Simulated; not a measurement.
# Au2YbSi2, r2SCAN: a self-consistent calculation at fixed positions

Program: an electronic-structure code (development build), plane waves with its own PAW datasets. The cell is strained, with displaced atoms. It was generated, and needn't be a real material.

## Input

Lengths are in Å, energies in eV and positions fractional. Keys for the starting density, mixing and convergence are left out.

```yaml
crystal:
  lattice:
    - [0.011503, 4.356367, -0.008628]
    - [4.351739, 0.011503, -0.000176]
    - [2.181827, 2.194048, -5.095455]
  atoms:
    - { symbol: Au, position: [0.741143, 0.316004, 0.457185] }
    - { symbol: Au, position: [0.323093, 0.767195, 0.472796] }
    - { symbol: Yb, position: [0.052238, 0.914459, 0.023584] }
    - { symbol: Si, position: [0.451098, 0.340966, 0.212717] }
    - { symbol: Si, position: [0.567868, 0.638732, 0.81311] }
kpoints:
  mp_grid: { grid: [5, 5, 4], shift: [0.5, 0.5, 0.0] }
magnetization:
  spin_polarized: false
scf:
  occupations: { method: gaussian, width: 0.1828 }
  lower_state_search: "off"
hamiltonian:
  pseudopotentials: { kind: paw }
  xc: r2scan
basis:
  ecutwfc: 500
```

## Result

- Free energy: -41411.9030 eV per cell, -8282.3806 eV per atom (its zero depends on the PAW datasets)
- Energy extrapolated to zero smearing: -41411.8849 eV per cell
- Valence electrons: 70
- k-points at the start of the run: 51
- Spin: not polarised

Electrons near each atom are the smooth valence density's integral over a sphere (radii in Å: Au 1.40, Yb 1.40, Si 1.40). The spheres may overlap, only waves up to 11 Å⁻¹ are summed, and the values aren't ionic charges.

| Atom | Electrons |
|---|---|
| Au 1 | 18.09 |
| Au 2 | 18.06 |
| Yb 3 | 22.08 |
| Si 4 | 4.01 |
| Si 5 | 3.57 |

Long-wave Fourier components of the smooth valence density, as its integral over the cell times exp(-iG·r), in electrons:

| h k l | d, Å | Re | Im |
|---|---|---|---|
| 0 0 1 | 5.091 | -9.02 | -10.1 |
| 1 0 1 | 4.011 | 23.0 | -8.23 |
| 0 1 1 | 4.002 | 16.7 | 7.16 |
| 0 1 0 | 4.002 | 9.64 | 10.8 |
| 1 0 0 | 3.999 | 7.07 | -4.44 |
| 1 1 1 | 3.087 | -4.06 | 6.59 |
| 1 -1 0 | 3.071 | -9.28 | -14.3 |
| 1 0 2 | 2.683 | 5.92 | -10.9 |
| 0 1 2 | 2.676 | 13.6 | 3.45 |
| 0 1 -1 | 2.676 | 16.3 | 7.84 |
| 1 0 -1 | 2.672 | 18.9 | -4.51 |
| 1 1 2 | 2.643 | 35.9 | -1.83 |
| 1 1 0 | 2.636 | 33.5 | -6.05 |
| 1 -1 1 | 2.633 | 25.3 | -7.63 |

This state isn't known to be the ground state.
